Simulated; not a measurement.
# Si2Ru2Mn, r2SCAN with spin-orbit coupling: a self-consistent calculation at fixed positions

Program: an electronic-structure code (development build), plane waves with its own PAW datasets. The cell is a known structure type with other elements put in, at an estimated volume. It was generated, and needn't be a real material.

## Input

Lengths are in Å, energies in eV and positions fractional. Keys for the starting density, mixing and convergence are left out.

```yaml
crystal:
  lattice:
    - [0.0, 3.995988, 0.0]
    - [3.995988, 0.0, 0.0]
    - [1.997994, 1.997994, -4.610941]
  atoms:
    - { symbol: Si, position: [0.378, 0.378, 0.244] }
    - { symbol: Si, position: [0.622, 0.622, 0.756] }
    - { symbol: Ru, position: [0.75, 0.25, 0.5] }
    - { symbol: Ru, position: [0.25, 0.75, 0.5] }
    - { symbol: Mn, position: [0.0, 0.0, 0.0] }
kpoints:
  mp_grid: { grid: [5, 5, 4], shift: [0.0, 0.0, 0.5] }
magnetization:
  noncollinear: true
  spin_orbit: true
scf:
  occupations: { method: fermi_dirac, width: 0.011 }
hamiltonian:
  pseudopotentials: { kind: paw_fr }
  xc: r2scan
basis:
  ecutwfc: 500
```

## Result

- Free energy: -16947.5387 eV per cell, -3389.5077 eV per atom (its zero depends on the PAW datasets)
- Energy extrapolated to zero smearing: -16947.5374 eV per cell
- Valence electrons: 55
- k-points at the start of the run: 30
- Spin: spinor wavefunctions, with every site's spin moment under 0.01 μB

Electrons near each atom are the smooth valence density's integral over a sphere (radii in Å: Si 1.40, Ru 1.40, Mn 1.40). The spheres may overlap, only waves up to 11 Å⁻¹ are summed, and the values aren't ionic charges.

| Atom | Electrons |
|---|---|
| Si 1 | 4.24 |
| Si 2 | 4.24 |
| Ru 3 | 15.60 |
| Ru 4 | 15.60 |
| Mn 5 | 13.95 |

Long-wave Fourier components of the smooth valence density, as its integral over the cell times exp(-iG·r), in electrons:

| h k l | d, Å | Re | Im |
|---|---|---|---|
| 0 0 1 | 4.611 | -12.9 | 0.00 |
| 0 1 0 | 3.667 | 9.06 | 0.00 |
| 0 1 1 | 3.667 | 9.06 | 0.00 |
| 1 0 0 | 3.667 | 9.06 | 0.00 |
| 1 0 1 | 3.667 | 9.06 | 0.00 |
| 1 1 1 | 2.826 | -6.48 | 0.00 |
| 1 -1 0 | 2.826 | -6.48 | 0.00 |
| 0 1 2 | 2.437 | 9.63 | 0.00 |
| 0 1 -1 | 2.437 | 9.63 | 0.00 |
| 1 0 2 | 2.437 | 9.63 | 0.00 |
| 1 0 -1 | 2.437 | 9.63 | 0.00 |
| 1 1 0 | 2.409 | 24.0 | 0.00 |
| 1 1 2 | 2.409 | 24.0 | 0.00 |
| 1 -1 1 | 2.409 | 24.0 | 0.00 |

A later search on this cell and these settings reached a state 667 meV per atom lower, so the state above isn't the ground state.
